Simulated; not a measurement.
# Er2Os4, PBE: a self-consistent calculation at fixed positions

Program: an electronic-structure code (development build), plane waves with its own PAW datasets. The cell is a known structure type with other elements put in, then strained and with its atoms displaced. It was generated, and needn't be a real material.

## Input

Lengths are in Å, energies in eV and positions fractional. Keys for the starting density, mixing and convergence are left out.

```yaml
crystal:
  lattice:
    - [-0.06427, 4.116229, 4.13237]
    - [4.048237, -0.032325, 4.100425]
    - [4.016075, 4.052121, -0.000163]
  atoms:
    - { symbol: Er, position: [0.055003, 0.961843, 0.99472] }
    - { symbol: Er, position: [0.243469, 0.243348, 0.240519] }
    - { symbol: Os, position: [0.623917, 0.655694, 0.6008] }
    - { symbol: Os, position: [0.147959, 0.662506, 0.611253] }
    - { symbol: Os, position: [0.627463, 0.599885, 0.101904] }
    - { symbol: Os, position: [0.595371, 0.11684, 0.645366] }
kpoints:
  mp_grid: { grid: [4, 4, 4], shift: [0.0, 0.5, 0.0] }
magnetization:
  spin_polarized: false
scf:
  occupations: { method: fermi_dirac }
  lower_state_search: "off"
hamiltonian:
  pseudopotentials: { kind: paw }
  xc: pbe
basis:
  ecutwfc: 420
```

## Result

- Free energy: -69707.6717 eV per cell, -11617.9453 eV per atom (its zero depends on the PAW datasets)
- Energy extrapolated to zero smearing: -69707.0368 eV per cell
- Valence electrons: 108
- k-points at the start of the run: 32
- Spin: not polarised

Electrons near each atom are the smooth valence density's integral over a sphere (radii in Å: Er 1.40, Os 1.40). The spheres may overlap, only waves up to 11 Å⁻¹ are summed, and the values aren't ionic charges.

| Atom | Electrons |
|---|---|
| Er 1 | 19.93 |
| Er 2 | 19.90 |
| Os 3 | 14.52 |
| Os 4 | 14.50 |
| Os 5 | 14.48 |
| Os 6 | 14.49 |

Long-wave Fourier components of the smooth valence density, as its integral over the cell times exp(-iG·r), in electrons:

| h k l | d, Å | Re | Im |
|---|---|---|---|
| 1 0 0 | 4.789 | -2.84 | -9.42 |
| 0 1 0 | 4.739 | 3.95 | 6.34 |
| 0 0 1 | 4.689 | 1.85 | 0.48 |
| 1 1 1 | 4.689 | -0.26 | -1.58 |
| 1 1 0 | 4.116 | 1.06 | -4.06 |
| 1 0 1 | 4.099 | 0.95 | -6.93 |
| 0 1 1 | 4.063 | -5.33 | 2.45 |
| 1 -1 0 | 2.921 | 25.8 | -9.61 |
| 2 1 1 | 2.916 | 27.0 | 5.73 |
| 1 0 -1 | 2.903 | 27.1 | -0.63 |
| 0 1 -1 | 2.894 | 27.1 | -4.66 |
| 1 2 1 | 2.881 | 26.0 | 4.84 |
| 1 1 2 | 2.853 | 28.3 | -4.24 |
| 2 1 0 | 2.494 | 24.6 | 12.0 |

This state isn't known to be the ground state.
